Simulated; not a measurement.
# RbS4Cd, RPBE: a self-consistent calculation at fixed positions

Program: an electronic-structure code (development build), plane waves with its own PAW datasets. The cell is a known structure type with other elements put in, at an estimated volume. It was generated, and needn't be a real material.

## Input

Lengths are in Å, energies in eV and positions fractional. Keys for the starting density, mixing and convergence are left out.

```yaml
crystal:
  lattice:
    - [0.0, 0.0, 4.565982]
    - [6.052826, -6.052826, 2.282991]
    - [6.052826, 6.052826, -2.282991]
  atoms:
    - { symbol: Rb, position: [0.0, 0.0, 0.0] }
    - { symbol: S, position: [0.424, 0.014, 0.282] }
    - { symbol: S, position: [0.562, 0.282, 0.986] }
    - { symbol: S, position: [0.156, 0.986, 0.718] }
    - { symbol: S, position: [0.858, 0.718, 0.014] }
    - { symbol: Cd, position: [0.75, 0.5, 0.5] }
kpoints:
  mp_grid: { grid: [4, 2, 2], shift: [0.5, 0.0, 0.0] }
magnetization:
  spin_polarized: false
scf:
  occupations: { method: gaussian, width: 0.0102 }
  lower_state_search: "off"
hamiltonian:
  pseudopotentials: { kind: paw }
  xc: rpbe
basis:
  ecutwfc: 420
```

## Result

- Free energy: -15149.0450 eV per cell, -2524.8408 eV per atom (its zero depends on the PAW datasets)
- Energy extrapolated to zero smearing: -15149.0446 eV per cell
- Valence electrons: 53
- k-points at the start of the run: 8
- Spin: not polarised

Electrons near each atom are the smooth valence density's integral over a sphere (radii in Å: Rb 1.40, S 1.32, Cd 1.40). The spheres may overlap, only waves up to 11 Å⁻¹ are summed, and the values aren't ionic charges.

| Atom | Electrons |
|---|---|
| Rb 1 | 7.60 |
| S 2 | 4.84 |
| S 3 | 4.84 |
| S 4 | 4.84 |
| S 5 | 4.84 |
| Cd 6 | 18.49 |

Long-wave Fourier components of the smooth valence density, as its integral over the cell times exp(-iG·r), in electrons:

| h k l | d, Å | Re | Im |
|---|---|---|---|
| 0 0 1 | 8.560 | -2.12 | 0.00 |
| 0 1 0 | 8.560 | -2.12 | 0.00 |
| 0 1 1 | 6.053 | 20.9 | 0.00 |
| 0 1 -1 | 6.053 | 20.9 | 0.00 |
| 0 0 2 | 4.280 | 22.4 | 0.00 |
| 0 2 0 | 4.280 | 22.4 | 0.00 |
| 1 0 0 | 4.272 | 3.38 | 15.6 |
| 1 0 -1 | 4.272 | 3.39 | -15.6 |
| 1 1 0 | 4.272 | 3.39 | -15.6 |
| 1 1 -1 | 4.272 | 3.39 | 15.6 |
| 0 1 2 | 3.828 | -16.5 | 0.00 |
| 0 1 -2 | 3.828 | -19.3 | 0.00 |
| 0 2 1 | 3.828 | -19.3 | 0.00 |
| 0 2 -1 | 3.828 | -16.5 | 0.00 |

This state isn't known to be the ground state.
